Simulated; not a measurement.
# Li2CuO2, a composed functional: a self-consistent calculation at fixed positions

Program: an electronic-structure code (development build), plane waves with its own PAW datasets. The cell matches entry 1006072 of the Crystallography Open Database, at 1.041 times its volume per atom.

## Input

Lengths are in Å, energies in eV and positions fractional. Keys for the starting density, mixing and convergence are left out.

```yaml
crystal:
  lattice:
    - [0.0, 2.89917, 0.0]
    - [3.704247, 0.0, 0.0]
    - [1.852123, 1.449585, -4.752551]
  atoms:
    - { symbol: Li, position: [0.2869, 0.7869, 0.4262] }
    - { symbol: Li, position: [0.7131, 0.2131, 0.5738] }
    - { symbol: Cu, position: [0.0, 0.5, 0.0] }
    - { symbol: O, position: [0.3577, 0.3577, 0.2846] }
    - { symbol: O, position: [0.6423, 0.6423, 0.7154] }
kpoints:
  mp_grid: { grid: [4, 3, 2], shift: [0, 0, 0] }
magnetization:
  spin_polarized: false
scf:
  occupations: { method: fermi_dirac }
hamiltonian:
  pseudopotentials: { kind: paw }
  xc:
    exchange: pbe
    correlation: pbe
    exx: { coeff: 0.15, omega: 0.165 }
basis:
  ecutwfc: 420
```

## Result

The hybrid ran on the mesh above. Its free energy and density were then corrected to a 6×5×4 mesh, by adding the change that a PBE run showed between the two meshes.

- Free energy: -8170.2043 eV per cell, -1634.0409 eV per atom (its zero depends on the PAW datasets)
- Valence electrons: 37
- k-points at the start of the run: 14
- Spin: not polarised

Electrons near each atom are the smooth valence density's integral over a sphere (radii in Å: Li 1.40, Cu 1.40, O 0.95). The spheres may overlap, only waves up to 11 Å⁻¹ are summed, and the values aren't ionic charges.

| Atom | Electrons |
|---|---|
| Li 1 | 3.68 |
| Li 2 | 3.68 |
| Cu 3 | 18.92 |
| O 4 | 5.68 |
| O 5 | 5.68 |

Long-wave Fourier components of the smooth valence density, as its integral over the cell times exp(-iG·r), in electrons:

| h k l | d, Å | Re | Im |
|---|---|---|---|
| 0 0 1 | 4.753 | 10.2 | 0.00 |
| 0 1 1 | 3.451 | -20.6 | 0.00 |
| 0 1 0 | 3.451 | -20.6 | 0.00 |
| 1 0 0 | 2.773 | 7.75 | 0.00 |
| 1 0 1 | 2.773 | 7.75 | 0.00 |
| 0 1 2 | 2.408 | -8.29 | 0.00 |
| 0 1 -1 | 2.408 | -8.29 | 0.00 |
| 0 0 2 | 2.376 | 8.15 | 0.00 |
| 1 1 1 | 2.283 | -8.68 | 0.00 |
| 1 -1 0 | 2.283 | -8.68 | 0.00 |
| 1 0 2 | 2.139 | 20.0 | 0.00 |
| 1 0 -1 | 2.139 | 20.0 | 0.00 |
| 1 1 0 | 2.058 | -10.3 | 0.00 |
| 1 1 2 | 2.058 | -10.3 | 0.00 |

This state isn't known to be the ground state.
